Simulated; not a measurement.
# NH3, HSE06: a self-consistent calculation at fixed positions

Program: an electronic-structure code (development build), plane waves with its own PAW datasets. The system is an isolated atom, molecule or cluster in a periodic box.

## Input

Lengths are in Å, energies in eV and positions fractional. Keys for the starting density, mixing and convergence are left out.

```yaml
crystal:
  lattice:
    - [10.694497, 0.0, 0.0]
    - [0.0, 10.634664, 0.0]
    - [0.0, 0.0, 9.684721]
  atoms:
    - { symbol: "N", position: [0.501641342, 0.492059866, 0.528622922] }
    - { symbol: H, position: [0.426869605, 0.457858831, 0.485213071] }
    - { symbol: H, position: [0.532923971, 0.570728754, 0.471377078] }
    - { symbol: H, position: [0.573130395, 0.429271246, 0.508869859] }
kpoints:
  mp_grid: { grid: [1, 1, 1], shift: [0, 0, 0] }
magnetization:
  spin_polarized: false
scf:
  occupations: { method: methfessel_paxton, width: 0.1746 }
hamiltonian:
  pseudopotentials: { kind: paw }
  xc: hse06
basis:
  ecutwfc: 420
```

## Result

- Free energy: -432.5427 eV per cell, -108.1357 eV per atom (its zero depends on the PAW datasets)
- Valence electrons: 8
- k-points at the start of the run: 1
- Spin: not polarised

Electrons near each atom are the smooth valence density's integral over a sphere (radii in Å: N 1.02, H 0.66). The spheres may overlap, only waves up to 11 Å⁻¹ are summed, and the values aren't ionic charges.

| Atom | Electrons |
|---|---|
| N 1 | 5.44 |
| H 2 | 1.05 |
| H 3 | 0.90 |
| H 4 | 0.94 |

Long-wave Fourier components of the smooth valence density, as its integral over the cell times exp(-iG·r), in electrons:

| h k l | d, Å | Re | Im |
|---|---|---|---|
| 1 0 0 | 10.694 | -7.56 | 0.21 |
| 0 1 0 | 10.635 | -7.54 | -0.46 |
| 0 0 1 | 9.685 | -7.50 | 0.83 |
| 1 1 0 | 7.541 | 7.14 | 0.23 |
| 1 -1 0 | 7.541 | 7.13 | -0.58 |
| 1 0 1 | 7.179 | 7.07 | -1.01 |
| 1 0 -1 | 7.179 | 7.11 | 0.60 |
| 0 1 1 | 7.160 | 7.15 | -0.37 |
| 0 1 -1 | 7.160 | 6.99 | 1.25 |
| 1 1 1 | 5.950 | -6.76 | 0.59 |
| 1 1 -1 | 5.950 | -6.64 | -1.02 |
| 1 -1 1 | 5.950 | -6.59 | 1.31 |
| 1 -1 -1 | 5.950 | -6.79 | -0.20 |
| 2 0 0 | 5.347 | 6.39 | -0.38 |

This state isn't known to be the ground state.
